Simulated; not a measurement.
# Tl4Be2Hg, PBE: a self-consistent calculation at fixed positions

Program: an electronic-structure code (development build), plane waves with its own PAW datasets. The cell is a crystal's, with a point defect. It was generated, and needn't be a real material.

## Input

Lengths are in Å, energies in eV and positions fractional. Keys for the starting density, mixing and convergence are left out.

```yaml
crystal:
  lattice:
    - [1.954829, 3.239043, -0.068618]
    - [-1.940067, 3.23052, 0.024418]
    - [-0.338679, -2.248066, 13.575583]
  atoms:
    - { symbol: Tl, position: [0.317068, 0.277295, 0.876069] }
    - { symbol: Tl, position: [0.725028, 0.693002, 0.126627] }
    - { symbol: Tl, position: [0.1086, 0.128176, 0.364836] }
    - { symbol: Tl, position: [0.859159, 0.886558, 0.635151] }
    - { symbol: Be, position: [0.390789, 0.420439, 0.243952] }
    - { symbol: Be, position: [0.593602, 0.547679, 0.757427] }
    - { symbol: Hg, position: [0.549902, 0.485496, 0.508799] }
kpoints:
  mp_grid: { grid: [5, 5, 2], shift: [0.0, 0.5, 0.5] }
magnetization:
  spin_polarized: false
scf:
  occupations: { method: fermi_dirac }
  lower_state_search: "off"
hamiltonian:
  pseudopotentials: { kind: paw }
  xc: pbe
basis:
  ecutwfc: 420
```

## Result

- Free energy: -59771.1848 eV per cell, -8538.7407 eV per atom (its zero depends on the PAW datasets)
- Energy extrapolated to zero smearing: -59771.1338 eV per cell
- Valence electrons: 76
- k-points at the start of the run: 25
- Spin: not polarised

Electrons near each atom are the smooth valence density's integral over a sphere (radii in Å: Tl 1.40, Be 1.31, Hg 1.40). The spheres may overlap, only waves up to 11 Å⁻¹ are summed, and the values aren't ionic charges.

| Atom | Electrons |
|---|---|
| Tl 1 | 11.24 |
| Tl 2 | 11.24 |
| Tl 3 | 11.35 |
| Tl 4 | 11.44 |
| Be 5 | 1.52 |
| Be 6 | 1.50 |
| Hg 7 | 18.74 |

Long-wave Fourier components of the smooth valence density, as its integral over the cell times exp(-iG·r), in electrons:

| h k l | d, Å | Re | Im |
|---|---|---|---|
| 0 0 1 | 13.548 | -18.1 | 0.92 |
| 0 0 2 | 6.774 | 11.9 | -1.96 |
| 0 0 3 | 4.516 | -13.8 | 2.98 |
| 0 0 4 | 3.387 | -15.8 | -2.51 |
| 0 1 0 | 3.327 | -7.54 | -2.25 |
| 1 0 -1 | 3.322 | 1.39 | -1.66 |
| 1 0 0 | 3.316 | -7.40 | 5.78 |
| 0 1 -1 | 3.267 | 1.17 | 0.64 |
| 1 1 -1 | 3.228 | -6.53 | 2.73 |
| 0 1 1 | 3.196 | 5.27 | 1.73 |
| 1 1 0 | 3.188 | 1.30 | -2.29 |
| 1 0 -2 | 3.144 | -36.9 | 3.12 |
| 1 0 1 | 3.129 | 3.84 | -7.13 |
| 1 1 -2 | 3.094 | 5.45 | -2.49 |

This state isn't known to be the ground state.
